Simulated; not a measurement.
# O6NbLaBa2, r2SCAN: a self-consistent calculation at fixed positions

Program: an electronic-structure code (development build), plane waves with its own PAW datasets. The cell matches entry 1528503 of the Crystallography Open Database, at 0.999 times its volume per atom.

## Input

Lengths are in Å, energies in eV and positions fractional. Keys for the starting density, mixing and convergence are left out.

```yaml
crystal:
  lattice:
    - [3.044624, 3.044174, 4.299821]
    - [3.044624, -3.044174, 4.299821]
    - [3.096858, 3.044174, -4.299821]
  atoms:
    - { symbol: O, position: [0.28, 0.582, 0.302] }
    - { symbol: O, position: [0.72, 0.418, 0.698] }
    - { symbol: Nb, position: [0.5, 0.5, 0.0] }
    - { symbol: La, position: [0.0, 0.5, 0.5] }
    - { symbol: Ba, position: [0.7516, 0.9953, 0.2437] }
    - { symbol: Ba, position: [0.2484, 0.0047, 0.7563] }
    - { symbol: O, position: [0.271, 0.963, 0.192] }
    - { symbol: O, position: [0.229, 0.537, 0.808] }
    - { symbol: O, position: [0.729, 0.037, 0.808] }
    - { symbol: O, position: [0.771, 0.463, 0.192] }
kpoints:
  mp_grid: { grid: [4, 4, 4], shift: [0.0, 0.0, 0.0] }
magnetization:
  spin_polarized: false
scf:
  occupations: { method: fermi_dirac }
  lower_state_search: "off"
hamiltonian:
  pseudopotentials: { kind: paw }
  xc: r2scan
basis:
  ecutwfc: 500
```

## Result

- Free energy: -26185.4033 eV per cell, -2618.5403 eV per atom (its zero depends on the PAW datasets)
- Energy extrapolated to zero smearing: -26185.4033 eV per cell
- Valence electrons: 80
- k-points at the start of the run: 24
- Spin: not polarised

Electrons near each atom are the smooth valence density's integral over a sphere (radii in Å: O 0.95, Nb 1.40, La 1.40, Ba 1.40). The spheres may overlap, only waves up to 11 Å⁻¹ are summed, and the values aren't ionic charges.

| Atom | Electrons |
|---|---|
| O 1 | 5.75 |
| O 2 | 5.75 |
| Nb 3 | 11.95 |
| La 4 | 8.38 |
| Ba 5 | 7.35 |
| Ba 6 | 7.35 |
| O 7 | 5.74 |
| O 8 | 5.74 |
| O 9 | 5.74 |
| O 10 | 5.74 |

Long-wave Fourier components of the smooth valence density, as its integral over the cell times exp(-iG·r), in electrons:

| h k l | d, Å | Re | Im |
|---|---|---|---|
| 0 0 1 | 5.012 | 7.30 | 0.00 |
| 1 1 0 | 4.984 | 11.7 | 0.00 |
| 0 1 -1 | 4.969 | -4.34 | 0.00 |
| 1 0 0 | 4.969 | -4.34 | 0.00 |
| 0 1 0 | 4.324 | -13.5 | 0.00 |
| 1 0 1 | 4.324 | -13.5 | 0.00 |
| 1 1 -1 | 4.300 | 14.9 | 0.00 |
| 1 1 1 | 3.071 | 6.16 | 0.00 |
| 0 1 -2 | 3.055 | -8.78 | 0.00 |
| 1 0 -1 | 3.055 | -8.78 | 0.00 |
| 1 -1 1 | 3.044 | 8.60 | 0.00 |
| 1 2 -1 | 3.042 | -12.1 | 0.00 |
| 2 1 0 | 3.042 | -12.1 | 0.00 |
| 0 1 1 | 2.616 | 4.11 | 0.00 |

This state isn't known to be the ground state.
